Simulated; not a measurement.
# Cu4F16Na8, r2SCAN: a self-consistent calculation at fixed positions

Program: an electronic-structure code (development build), plane waves with its own PAW datasets. The cell is disordered. It was generated, and needn't be a real material.

## Input

Lengths are in Å, energies in eV and positions fractional. Keys for the starting density, mixing and convergence are left out.

```yaml
crystal:
  lattice:
    - [6.928065, -0.497359, 0.309215]
    - [-0.675811, 7.305309, -1.536079]
    - [-0.098903, 1.641239, 6.984773]
  atoms:
    - { symbol: Cu, position: [0.610616, 0.058383, 0.527499] }
    - { symbol: Cu, position: [0.768878, 0.480644, 0.152991] }
    - { symbol: Cu, position: [0.194343, 0.380026, 0.404394] }
    - { symbol: Cu, position: [0.286977, 0.609823, 0.675553] }
    - { symbol: F, position: [0.607742, 0.531891, 0.396819] }
    - { symbol: F, position: [0.800761, 0.824776, 0.150156] }
    - { symbol: F, position: [0.568326, 0.193292, 0.251678] }
    - { symbol: F, position: [0.650809, 0.750981, 0.979378] }
    - { symbol: F, position: [0.229255, 0.109806, 0.253487] }
    - { symbol: F, position: [0.672393, 0.231708, 0.011458] }
    - { symbol: F, position: [0.792556, 0.047815, 0.880396] }
    - { symbol: F, position: [0.669285, 0.263984, 0.777414] }
    - { symbol: Na, position: [0.375302, 0.527003, 0.059266] }
    - { symbol: Na, position: [0.060384, 0.01457, 0.600531] }
    - { symbol: Na, position: [0.893492, 0.133326, 0.230656] }
    - { symbol: Na, position: [0.39992, 0.040513, 0.876052] }
    - { symbol: Na, position: [0.035479, 0.743891, 0.93831] }
    - { symbol: Na, position: [0.306785, 0.821151, 0.335013] }
    - { symbol: Na, position: [0.700558, 0.716925, 0.654463] }
    - { symbol: Na, position: [0.013934, 0.329576, 0.855867] }
    - { symbol: F, position: [0.509586, 0.432022, 0.780295] }
    - { symbol: F, position: [0.31347, 0.293486, 0.710706] }
    - { symbol: F, position: [0.351912, 0.159319, 0.447661] }
    - { symbol: F, position: [0.472967, 0.400794, 0.554866] }
    - { symbol: F, position: [0.735528, 0.471342, 0.856483] }
    - { symbol: F, position: [0.955119, 0.814604, 0.32379] }
    - { symbol: F, position: [0.906736, 0.298065, 0.542913] }
    - { symbol: F, position: [0.642701, 0.951364, 0.068044] }
kpoints:
  mp_grid: { grid: [3, 3, 3], shift: [0.0, 0.0, 0.5] }
magnetization:
  spin_polarized: false
scf:
  occupations: { method: fermi_dirac }
  lower_state_search: "off"
hamiltonian:
  pseudopotentials: { kind: paw }
  xc: r2scan
basis:
  ecutwfc: 500
```

## Result

- Free energy: -51351.7305 eV per cell, -1833.9904 eV per atom (its zero depends on the PAW datasets)
- Energy extrapolated to zero smearing: -51351.4636 eV per cell
- Valence electrons: 260
- k-points at the start of the run: 14
- Spin: not polarised

Electrons near each atom are the smooth valence density's integral over a sphere (radii in Å: Cu 1.40, F 0.96, Na 1.40). The spheres may overlap, only waves up to 11 Å⁻¹ are summed, and the values aren't ionic charges.

| Atom | Electrons |
|---|---|
| Cu 1 | 18.05 |
| Cu 2 | 18.13 |
| Cu 3 | 18.20 |
| Cu 4 | 18.23 |
| F 5 | 6.66 |
| F 6 | 6.68 |
| F 7 | 6.64 |
| F 8 | 6.73 |
| F 9 | 6.70 |
| F 10 | 6.66 |
| F 11 | 6.70 |
| F 12 | 6.71 |
| Na 13 | 8.27 |
| Na 14 | 8.24 |
| Na 15 | 8.34 |
| Na 16 | 8.26 |
| Na 17 | 8.27 |
| Na 18 | 8.22 |
| Na 19 | 8.27 |
| Na 20 | 8.35 |
| F 21 | 6.79 |
| F 22 | 6.76 |
| F 23 | 6.74 |
| F 24 | 6.71 |
| F 25 | 6.76 |
| F 26 | 6.66 |
| F 27 | 6.66 |
| F 28 | 6.73 |

Long-wave Fourier components of the smooth valence density, as the integral over the cell of the density times exp(-iG·r), in electrons:

| h k l | d, Å | Re | Im |
|---|---|---|---|
| 0 1 0 | 7.385 | -15.4 | -30.9 |
| 0 0 1 | 7.172 | -13.1 | 3.20 |
| 1 0 0 | 6.852 | -26.6 | 19.7 |
| 1 -1 0 | 5.509 | 3.23 | 5.16 |
| 0 1 1 | 5.217 | -4.84 | 7.67 |
| 0 1 -1 | 5.077 | -4.77 | 29.1 |
| 1 0 1 | 4.999 | 16.4 | 26.5 |
| 1 0 -1 | 4.912 | -2.70 | 53.9 |
| 1 1 0 | 4.647 | 3.45 | 21.3 |
| 1 -1 -1 | 4.382 | 6.80 | -10.1 |
| 1 -1 1 | 4.356 | -22.4 | -22.0 |
| 1 1 1 | 3.953 | -7.07 | 0.56 |
| 1 1 -1 | 3.849 | 19.2 | -26.7 |
| 0 2 0 | 3.693 | 13.8 | -3.27 |

This state isn't known to be the ground state.
